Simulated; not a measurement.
# Se2Fe2F4Lu2, r2SCAN: a self-consistent calculation at fixed positions

Program: an electronic-structure code (development build), plane waves with its own PAW datasets. The cell is a stack of two films. It was generated, and needn't be a real material.

## Input

Lengths are in Å, energies in eV and positions fractional. Keys for the starting density, mixing and convergence are left out.

```yaml
crystal:
  lattice:
    - [3.701285, 0.079367, -0.034898]
    - [0.079367, 3.857241, 0.173547]
    - [-0.139891, 0.695673, 15.409421]
  atoms:
    - { symbol: Se, position: [0.266647, 0.411821, 0.282653] }
    - { symbol: Se, position: [0.778873, 0.947212, 0.083512] }
    - { symbol: Fe, position: [0.206096, 0.041519, 0.178712] }
    - { symbol: Fe, position: [0.655222, 0.425021, 0.191803] }
    - { symbol: F, position: [0.583553, 0.287108, 0.449641] }
    - { symbol: F, position: [0.020324, 0.869782, 0.751686] }
    - { symbol: F, position: [0.070411, 0.83901, 0.450339] }
    - { symbol: F, position: [0.666502, 0.290255, 0.731855] }
    - { symbol: Lu, position: [0.076951, 0.417262, 0.593265] }
    - { symbol: Lu, position: [0.507378, 0.851499, 0.886253] }
kpoints:
  mp_grid: { grid: [5, 5, 2], shift: [0.5, 0.0, 0.5] }
magnetization:
  spin_polarized: false
scf:
  occupations: { method: fermi_dirac }
  lower_state_search: "off"
hamiltonian:
  pseudopotentials: { kind: paw }
  xc: r2scan
basis:
  ecutwfc: 500
```

## Result

- Free energy: -52650.0609 eV per cell, -5265.0061 eV per atom (its zero depends on the PAW datasets)
- Energy extrapolated to zero smearing: -52649.9299 eV per cell
- Valence electrons: 142
- k-points at the start of the run: 25
- Spin: not polarised

Electrons near each atom are the smooth valence density's integral over a sphere (radii in Å: Se 1.40, Fe 1.40, F 0.96, Lu 1.40). The spheres may overlap, only waves up to 11 Å⁻¹ are summed, and the values aren't ionic charges.

| Atom | Electrons |
|---|---|
| Se 1 | 15.28 |
| Se 2 | 15.15 |
| Fe 3 | 16.01 |
| Fe 4 | 16.15 |
| F 5 | 6.55 |
| F 6 | 6.64 |
| F 7 | 6.56 |
| F 8 | 6.64 |
| Lu 9 | 22.35 |
| Lu 10 | 22.45 |

Long-wave Fourier components of the smooth valence density, as its integral over the cell times exp(-iG·r), in electrons:

| h k l | d, Å | Re | Im |
|---|---|---|---|
| 0 0 1 | 15.360 | 6.93 | -13.1 |
| 0 0 2 | 7.680 | -17.0 | -20.3 |
| 0 0 3 | 5.120 | -31.7 | 21.8 |
| 0 1 0 | 3.843 | 1.40 | -8.01 |
| 0 0 4 | 3.840 | -15.4 | 11.7 |
| 0 1 1 | 3.810 | 18.0 | 26.3 |
| 1 0 0 | 3.698 | -1.66 | -4.76 |
| 0 1 -1 | 3.651 | 49.8 | 17.5 |
| 1 0 -1 | 3.613 | -19.6 | 14.5 |
| 1 0 1 | 3.578 | -33.3 | 21.4 |
| 0 1 2 | 3.568 | -14.8 | 24.6 |
| 1 0 -2 | 3.360 | 1.82 | 41.1 |
| 0 1 -2 | 3.318 | 33.4 | 1.57 |
| 1 0 2 | 3.305 | 10.3 | -22.7 |

This state isn't known to be the ground state.
